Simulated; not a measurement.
# Bi2Cs2Y2S6, r2SCAN: a self-consistent calculation at fixed positions

Program: an electronic-structure code (development build), plane waves with its own PAW datasets. The cell is a slab in vacuum. It was generated, and needn't be a real material.

## Input

Lengths are in Å, energies in eV and positions fractional. Keys for the starting density, mixing and convergence are left out.

```yaml
crystal:
  lattice:
    - [4.166016, 0.0, 0.0]
    - [-0.638334, 10.559905, 0.0]
    - [0.0, 0.0, 18.737438]
  atoms:
    - { symbol: Bi, position: [0.412903, 0.759615, 0.114591] }
    - { symbol: Bi, position: [0.395035, 0.240607, 0.038538] }
    - { symbol: Cs, position: [0.87023, 0.772713, 0.292801] }
    - { symbol: Cs, position: [0.380412, 0.275581, 0.284492] }
    - { symbol: "Y", position: [0.904213, 0.004195, 0.078066] }
    - { symbol: "Y", position: [0.901826, 0.509223, 0.082536] }
    - { symbol: S, position: [0.406014, 0.97169, 0.182391] }
    - { symbol: S, position: [0.867403, 0.493761, 0.400133] }
    - { symbol: S, position: [0.877078, 0.076476, 0.400495] }
    - { symbol: S, position: [0.397235, 0.555131, 0.183688] }
    - { symbol: S, position: [0.907991, 0.75459, 0.029031] }
    - { symbol: S, position: [0.911171, 0.260099, 0.127184] }
kpoints:
  mp_grid: { grid: [4, 2, 1], shift: [0.5, 0.5, 0.0] }
magnetization:
  spin_polarized: false
scf:
  occupations: { method: fermi_dirac }
  lower_state_search: "off"
hamiltonian:
  pseudopotentials: { kind: paw }
  xc: r2scan
basis:
  ecutwfc: 500
```

## Result

- Free energy: -49352.7950 eV per cell, -4112.7329 eV per atom (its zero depends on the PAW datasets)
- Energy extrapolated to zero smearing: -49352.5132 eV per cell
- Valence electrons: 106
- k-points at the start of the run: 4
- Spin: not polarised

Electrons near each atom are the smooth valence density's integral over a sphere (radii in Å: Bi 1.40, Cs 1.40, Y 1.40, S 1.32). The spheres may overlap, only waves up to 11 Å⁻¹ are summed, and the values aren't ionic charges.

| Atom | Electrons |
|---|---|
| Bi 1 | 12.96 |
| Bi 2 | 12.85 |
| Cs 3 | 6.68 |
| Cs 4 | 6.68 |
| Y 5 | 8.77 |
| Y 6 | 8.75 |
| S 7 | 5.31 |
| S 8 | 4.88 |
| S 9 | 4.88 |
| S 10 | 5.34 |
| S 11 | 5.38 |
| S 12 | 5.36 |

Long-wave Fourier components of the smooth valence density, as its integral over the cell times exp(-iG·r), in electrons:

| h k l | d, Å | Re | Im |
|---|---|---|---|
| 0 0 1 | 18.737 | 44.7 | -63.3 |
| 0 1 0 | 10.560 | 0.98 | 0.18 |
| 0 0 2 | 9.369 | 12.0 | -34.7 |
| 0 1 1 | 9.200 | 5.88 | 1.90 |
| 0 1 -1 | 9.200 | -1.60 | 1.83 |
| 0 1 2 | 7.008 | 8.89 | -8.39 |
| 0 1 -2 | 7.008 | -6.30 | -5.60 |
| 0 0 3 | 6.246 | 6.14 | -39.0 |
| 0 1 3 | 5.376 | -0.18 | -11.0 |
| 0 1 -3 | 5.376 | 1.68 | -9.77 |
| 0 2 0 | 5.280 | -12.6 | -1.81 |
| 0 2 1 | 5.082 | -13.3 | 6.58 |
| 0 2 -1 | 5.082 | -14.3 | -5.34 |
| 0 0 4 | 4.684 | -13.9 | -23.7 |

This state isn't known to be the ground state.
